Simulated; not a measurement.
# Cl6Br2SbI3, a composed functional: a self-consistent calculation at fixed positions

Program: an electronic-structure code (development build), plane waves with its own PAW datasets. The cell is strained, with displaced atoms. It was generated, and needn't be a real material.

## Input

Lengths are in Å, energies in eV and positions fractional. Keys for the starting density, mixing and convergence are left out.

```yaml
crystal:
  lattice:
    - [7.346207, -0.1007, 0.138499]
    - [1.045984, 7.241337, -0.111208]
    - [1.122057, -0.02546, 7.840221]
  atoms:
    - { symbol: Cl, position: [0.709104, 0.701184, 0.445008] }
    - { symbol: Cl, position: [0.274064, 0.307235, 0.555019] }
    - { symbol: Cl, position: [0.851367, 0.222544, 0.500709] }
    - { symbol: Cl, position: [0.131071, 0.778582, 0.512803] }
    - { symbol: Br, position: [0.50392, 0.242547, 0.910976] }
    - { symbol: Br, position: [0.503003, 0.747761, 0.092864] }
    - { symbol: Sb, position: [0.987523, 0.503993, 0.505195] }
    - { symbol: I, position: [0.674095, 0.229577, 0.169118] }
    - { symbol: I, position: [0.332866, 0.768723, 0.814209] }
    - { symbol: I, position: [0.000336, 0.000339, 0.007671] }
    - { symbol: Cl, position: [0.099001, 0.477577, 0.195544] }
    - { symbol: Cl, position: [0.90479, 0.537452, 0.796455] }
kpoints:
  mp_grid: { grid: [3, 3, 3], shift: [0.0, 0.5, 0.5] }
magnetization:
  spin_polarized: false
scf:
  occupations: { method: methfessel_paxton, width: 0.0378 }
  lower_state_search: "off"
hamiltonian:
  pseudopotentials: { kind: paw }
  xc:
    exchange: { pbe: { weight: 1.0, kappa: 1.292, mu: 0.2216 } }
    correlation: pbe
basis:
  ecutwfc: 420
```

## Result

- Free energy: -41138.3707 eV per cell, -3428.1976 eV per atom (its zero depends on the PAW datasets)
- Energy extrapolated to zero smearing: -41138.3707 eV per cell
- Valence electrons: 122
- k-points at the start of the run: 14
- Spin: not polarised

Electrons near each atom are the smooth valence density's integral over a sphere (radii in Å: Cl 1.28, Br 1.40, Sb 1.40, I 1.40). The spheres may overlap, only waves up to 11 Å⁻¹ are summed, and the values aren't ionic charges.

| Atom | Electrons |
|---|---|
| Cl 1 | 6.18 |
| Cl 2 | 6.19 |
| Cl 3 | 6.19 |
| Cl 4 | 6.20 |
| Br 5 | 5.97 |
| Br 6 | 5.92 |
| Sb 7 | 13.14 |
| I 8 | 14.93 |
| I 9 | 14.88 |
| I 10 | 14.98 |
| Cl 11 | 6.18 |
| Cl 12 | 6.26 |

Long-wave Fourier components of the smooth valence density, as its integral over the cell times exp(-iG·r), in electrons:

| h k l | d, Å | Re | Im |
|---|---|---|---|
| 0 0 1 | 7.816 | 5.36 | 0.90 |
| 0 1 0 | 7.255 | -8.15 | 1.02 |
| 1 0 0 | 7.191 | 17.6 | 1.70 |
| 1 0 1 | 5.777 | 4.87 | -0.28 |
| 1 1 0 | 5.477 | 14.4 | -0.24 |
| 0 1 -1 | 5.369 | 43.8 | -0.65 |
| 0 1 1 | 5.268 | 7.85 | -2.52 |
| 1 0 -1 | 4.912 | -33.1 | 0.35 |
| 1 -1 0 | 4.804 | -26.6 | -0.26 |
| 1 1 1 | 4.733 | 41.3 | 0.45 |
| 1 -1 1 | 4.332 | 11.1 | -0.98 |
| 1 1 -1 | 4.273 | 18.8 | 1.84 |
| 0 0 2 | 3.908 | 19.9 | -4.68 |
| 1 -1 -1 | 3.889 | 5.15 | 2.17 |

This state isn't known to be the ground state.
